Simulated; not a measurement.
# Hf2Au, r2SCAN: a self-consistent calculation at fixed positions

Program: an electronic-structure code (development build), plane waves with its own PAW datasets. The cell is a crystal's, with a point defect. It was generated, and needn't be a real material.

## Input

Lengths are in Å, energies in eV and positions fractional. Keys for the starting density, mixing and convergence are left out.

```yaml
crystal:
  lattice:
    - [0.035065, 3.266489, 0.011483]
    - [3.250089, 0.035065, -0.00791]
    - [1.656784, 1.630154, -5.772218]
  atoms:
    - { symbol: Hf, position: [0.33004, 0.353558, 0.274234] }
    - { symbol: Au, position: [0.606749, 0.649516, 0.69312] }
    - { symbol: Hf, position: [0.965137, 0.975465, 0.959285] }
kpoints:
  mp_grid: { grid: [6, 6, 3], shift: [0.0, 0.0, 0.5] }
magnetization:
  spin_polarized: false
scf:
  occupations: { method: gaussian, width: 0.1459 }
  lower_state_search: "off"
hamiltonian:
  pseudopotentials: { kind: paw }
  xc: r2scan
basis:
  ecutwfc: 500
```

## Result

- Free energy: -44630.3916 eV per cell, -14876.7972 eV per atom (its zero depends on the PAW datasets)
- Energy extrapolated to zero smearing: -44630.3864 eV per cell
- Valence electrons: 71
- k-points at the start of the run: 56
- Spin: not polarised

Electrons near each atom are the smooth valence density's integral over a sphere (radii in Å: Hf 1.40, Au 1.40). The spheres may overlap, only waves up to 11 Å⁻¹ are summed, and the values aren't ionic charges.

| Atom | Electrons |
|---|---|
| Hf 1 | 23.96 |
| Au 2 | 18.01 |
| Hf 3 | 24.19 |

Long-wave Fourier components of the smooth valence density, as the integral over the cell of the density times exp(-iG·r), in electrons:

| h k l | d, Å | Re | Im |
|---|---|---|---|
| 0 0 1 | 5.774 | 13.0 | -1.43 |
| 1 0 0 | 3.148 | -0.71 | -4.13 |
| 1 0 1 | 3.137 | -1.99 | 7.43 |
| 0 1 1 | 3.132 | -2.70 | 9.76 |
| 0 1 0 | 3.124 | -0.32 | -1.56 |
| 0 0 2 | 2.887 | -9.97 | 5.81 |
| 1 0 -1 | 2.499 | 37.6 | -0.76 |
| 0 1 2 | 2.489 | 33.5 | 15.9 |
| 1 0 2 | 2.482 | 31.6 | 20.9 |
| 0 1 -1 | 2.477 | 37.3 | -6.11 |
| 1 1 1 | 2.329 | 33.6 | 14.8 |
| 1 -1 0 | 2.279 | 35.9 | 5.22 |
| 1 1 0 | 2.161 | 6.59 | 8.88 |
| 1 1 2 | 2.159 | 4.83 | 3.30 |

This state isn't known to be the ground state.
